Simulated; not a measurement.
# B2Si4Ni12, PBE: a self-consistent calculation at fixed positions

Program: an electronic-structure code (development build), plane waves with its own PAW datasets. The cell is strained, with displaced atoms. It was generated, and needn't be a real material.

## Input

Lengths are in Å, energies in eV and positions fractional. Keys for the starting density, mixing and convergence are left out.

```yaml
crystal:
  lattice:
    - [6.17729, 0.12519, 0.064135]
    - [-2.949815, 5.068362, 2.794734]
    - [0.060826, -0.00143, 5.656215]
  atoms:
    - { symbol: B, position: [0.980798, 0.003117, 0.258068] }
    - { symbol: B, position: [0.985955, 0.974143, 0.777013] }
    - { symbol: Si, position: [0.306918, 0.695561, 0.150738] }
    - { symbol: Si, position: [0.324829, 0.668635, 0.62077] }
    - { symbol: Si, position: [0.674883, 0.324851, 0.34367] }
    - { symbol: Si, position: [0.661357, 0.352491, 0.80534] }
    - { symbol: Ni, position: [0.596511, 0.957779, 0.279284] }
    - { symbol: Ni, position: [0.610667, 0.021734, 0.722627] }
    - { symbol: Ni, position: [0.39528, 0.37246, 0.061174] }
    - { symbol: Ni, position: [0.394501, 0.38006, 0.579771] }
    - { symbol: Ni, position: [0.01493, 0.617175, 0.464751] }
    - { symbol: Ni, position: [0.034493, 0.642174, 0.915416] }
    - { symbol: Ni, position: [0.219066, 2.4e-05, 0.002534] }
    - { symbol: Ni, position: [0.275228, 0.016921, 0.480995] }
    - { symbol: Ni, position: [0.720759, 0.756927, 0.114721] }
    - { symbol: Ni, position: [0.746654, 0.755094, 0.604081] }
    - { symbol: Ni, position: [0.98422, 0.246363, 0.378452] }
    - { symbol: Ni, position: [0.008236, 0.246374, 0.875004] }
kpoints:
  mp_grid: { grid: [4, 4, 4], shift: [0.5, 0.5, 0.5] }
magnetization:
  spin_polarized: false
scf:
  occupations: { method: fermi_dirac }
  lower_state_search: "off"
hamiltonian:
  pseudopotentials: { kind: paw }
  xc: pbe
basis:
  ecutwfc: 420
```

## Result

- Free energy: -72936.6712 eV per cell, -4052.0373 eV per atom (its zero depends on the PAW datasets)
- Energy extrapolated to zero smearing: -72936.5466 eV per cell
- Valence electrons: 238
- k-points at the start of the run: 32
- Spin: not polarised

Electrons near each atom are the smooth valence density's integral over a sphere (radii in Å: B 1.15, Si 1.40, Ni 1.38). The spheres may overlap, only waves up to 11 Å⁻¹ are summed, and the values aren't ionic charges.

| Atom | Electrons |
|---|---|
| B 1 | 3.22 |
| B 2 | 3.13 |
| Si 3 | 4.29 |
| Si 4 | 4.73 |
| Si 5 | 4.28 |
| Si 6 | 4.26 |
| Ni 7 | 18.55 |
| Ni 8 | 18.32 |
| Ni 9 | 18.09 |
| Ni 10 | 18.34 |
| Ni 11 | 18.48 |
| Ni 12 | 18.27 |
| Ni 13 | 18.58 |
| Ni 14 | 18.37 |
| Ni 15 | 18.25 |
| Ni 16 | 18.54 |
| Ni 17 | 18.33 |
| Ni 18 | 18.37 |

Long-wave Fourier components of the smooth valence density, as its integral over the cell times exp(-iG·r), in electrons:

| h k l | d, Å | Re | Im |
|---|---|---|---|
| 1 0 0 | 5.388 | 10.1 | -4.10 |
| 1 -1 0 | 5.194 | 15.3 | 1.56 |
| 0 1 0 | 5.128 | 20.4 | 1.75 |
| 0 0 1 | 4.955 | -8.20 | 3.55 |
| 0 1 1 | 4.950 | 2.56 | -6.04 |
| 1 0 1 | 4.214 | 6.88 | -2.29 |
| 1 -1 -1 | 4.126 | 5.03 | 0.88 |
| 1 1 1 | 3.301 | -1.63 | -0.41 |
| 1 0 -1 | 3.261 | 4.03 | -12.5 |
| 1 -1 1 | 3.213 | 16.3 | -4.69 |
| 1 -2 -1 | 3.171 | 6.12 | 10.6 |
| 2 -1 0 | 3.086 | -68.5 | -1.77 |
| 1 1 0 | 3.045 | -53.6 | 8.99 |
| 1 -2 0 | 2.940 | -44.6 | 13.6 |

This state isn't known to be the ground state.
